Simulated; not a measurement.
# S4As4Ni4, PBE: a self-consistent calculation at fixed positions

Program: an electronic-structure code (development build), plane waves with its own PAW datasets. The cell is strained, with displaced atoms. It was generated, and needn't be a real material.

## Input

Lengths are in Å, energies in eV and positions fractional. Keys for the starting density, mixing and convergence are left out.

```yaml
crystal:
  lattice:
    - [5.813506, 0.067698, 0.015626]
    - [0.067698, 5.591592, 0.046126]
    - [0.015626, 0.046126, 5.714719]
  atoms:
    - { symbol: S, position: [0.654842, 0.635902, 0.654467] }
    - { symbol: S, position: [0.868204, 0.341388, 0.146133] }
    - { symbol: S, position: [0.144654, 0.835533, 0.365406] }
    - { symbol: S, position: [0.364056, 0.135881, 0.852381] }
    - { symbol: As, position: [0.426967, 0.429949, 0.419904] }
    - { symbol: As, position: [0.091, 0.577872, 0.909576] }
    - { symbol: As, position: [0.906425, 0.08561, 0.597196] }
    - { symbol: As, position: [0.594045, 0.911861, 0.090948] }
    - { symbol: Ni, position: [0.005096, 0.009309, 0.998889] }
    - { symbol: Ni, position: [0.486032, 0.009736, 0.487782] }
    - { symbol: Ni, position: [0.482777, 0.491006, 0.009343] }
    - { symbol: Ni, position: [0.002828, 0.494994, 0.48556] }
kpoints:
  mp_grid: { grid: [3, 3, 3], shift: [0.0, 0.5, 0.0] }
magnetization:
  spin_polarized: false
scf:
  occupations: { method: fermi_dirac }
  lower_state_search: "off"
hamiltonian:
  pseudopotentials: { kind: paw }
  xc: pbe
basis:
  ecutwfc: 420
```

## Result

- Free energy: -46393.7489 eV per cell, -3866.1457 eV per atom (its zero depends on the PAW datasets)
- Energy extrapolated to zero smearing: -46393.6440 eV per cell
- Valence electrons: 156
- k-points at the start of the run: 14
- Spin: not polarised

Electrons near each atom are the smooth valence density's integral over a sphere (radii in Å: S 1.32, As 1.40, Ni 1.38). The spheres may overlap, only waves up to 11 Å⁻¹ are summed, and the values aren't ionic charges.

| Atom | Electrons |
|---|---|
| S 1 | 5.46 |
| S 2 | 5.52 |
| S 3 | 5.48 |
| S 4 | 5.49 |
| As 5 | 14.16 |
| As 6 | 14.08 |
| As 7 | 14.01 |
| As 8 | 14.09 |
| Ni 9 | 17.94 |
| Ni 10 | 17.84 |
| Ni 11 | 17.85 |
| Ni 12 | 17.99 |

Long-wave Fourier components of the smooth valence density, as the integral over the cell of the density times exp(-iG·r), in electrons:

| h k l | d, Å | Re | Im |
|---|---|---|---|
| 1 0 0 | 5.812 | -0.22 | -2.29 |
| 0 0 1 | 5.714 | -0.16 | -2.07 |
| 0 1 0 | 5.590 | -1.18 | -2.57 |
| 1 0 1 | 4.085 | 1.29 | 13.7 |
| 1 1 0 | 4.077 | 1.27 | 14.2 |
| 1 0 -1 | 4.064 | 0.97 | -15.6 |
| 0 1 1 | 4.029 | 2.16 | 12.7 |
| 1 -1 0 | 3.982 | -0.41 | 15.1 |
| 0 1 -1 | 3.964 | 0.01 | 10.2 |
| 1 1 1 | 3.344 | 25.4 | 3.31 |
| 1 1 -1 | 3.295 | 26.5 | -0.05 |
| 1 -1 -1 | 3.279 | 28.2 | 2.27 |
| 1 -1 1 | 3.255 | 28.6 | 5.56 |
| 2 0 0 | 2.906 | 68.5 | 2.96 |

This state isn't known to be the ground state. Spin polarisation was switched off, and a magnetic state may lie much lower.
